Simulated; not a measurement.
# Si2Zn2Gd, a composed functional +U: a self-consistent calculation at fixed positions

Program: an electronic-structure code (development build), plane waves with its own PAW datasets. The cell is a known structure type with other elements put in, at an estimated volume. It was generated, and needn't be a real material.

## Input

Lengths are in Å, energies in eV and positions fractional. Keys for the starting density, mixing and convergence are left out.

```yaml
crystal:
  lattice:
    - [0.0, 3.960658, 0.0]
    - [3.960658, 0.0, 0.0]
    - [1.980329, 1.980329, -5.108972]
  atoms:
    - { symbol: Si, position: [0.375, 0.375, 0.25] }
    - { symbol: Si, position: [0.625, 0.625, 0.75] }
    - { symbol: Zn, position: [0.75, 0.25, 0.5] }
    - { symbol: Zn, position: [0.25, 0.75, 0.5] }
    - { symbol: Gd, position: [0.0, 0.0, 0.0] }
kpoints:
  mp_grid: { grid: [5, 5, 4], shift: [0.0, 0.0, 0.5] }
magnetization:
  spin_polarized: false
scf:
  occupations: { method: fermi_dirac, width: 0.0127 }
hamiltonian:
  pseudopotentials: { kind: paw }
  xc: { exchange: { b88: 0.43, rpw86: 0.57 }, correlation: pbesol }
  hubbard:
    projectors: all-electron-ortho-atomic
    sites: [{ species: Gd, l: f, u_eff: 3.94 }]
basis:
  ecutwfc: 420
```

## Result

- Free energy: -17369.1064 eV per cell, -3473.8213 eV per atom (its zero depends on the PAW datasets)
- Energy extrapolated to zero smearing: -17369.1058 eV per cell
- Valence electrons: 50
- k-points at the start of the run: 50 (the crystal's symmetry wasn't imposed)
- Spin: not polarised

Electrons near each atom are the smooth valence density's integral over a sphere (radii in Å: Si 1.40, Zn 1.40, Gd 1.40). The spheres may overlap, only waves up to 11 Å⁻¹ are summed, and the values aren't ionic charges.

| Atom | Electrons |
|---|---|
| Si 1 | 3.71 |
| Si 2 | 3.71 |
| Zn 3 | 11.81 |
| Zn 4 | 11.81 |
| Gd 5 | 16.02 |

Eigenvalues of the Hubbard occupation matrices (for one spin):

- Gd 5 4f: 0.00 0.00 0.00 0.93 0.98 0.98 0.98

Long-wave Fourier components of the smooth valence density, as its integral over the cell times exp(-iG·r), in electrons:

| h k l | d, Å | Re | Im |
|---|---|---|---|
| 0 0 1 | 5.109 | -6.26 | 0.00 |
| 0 1 0 | 3.693 | 9.85 | 0.00 |
| 0 1 1 | 3.693 | 9.85 | 0.00 |
| 1 0 0 | 3.693 | 9.84 | 0.00 |
| 1 0 1 | 3.693 | 9.84 | 0.00 |
| 1 1 1 | 2.801 | -4.55 | 0.00 |
| 1 -1 0 | 2.801 | -4.54 | 0.00 |
| 0 1 2 | 2.582 | 10.2 | 0.00 |
| 0 1 -1 | 2.582 | 10.2 | 0.00 |
| 1 0 2 | 2.582 | 10.2 | 0.00 |
| 1 0 -1 | 2.582 | 10.2 | 0.00 |
| 0 0 2 | 2.554 | 23.0 | 0.00 |
| 1 1 0 | 2.456 | 23.6 | 0.00 |
| 1 1 2 | 2.456 | 23.6 | 0.00 |

This state isn't known to be the ground state.
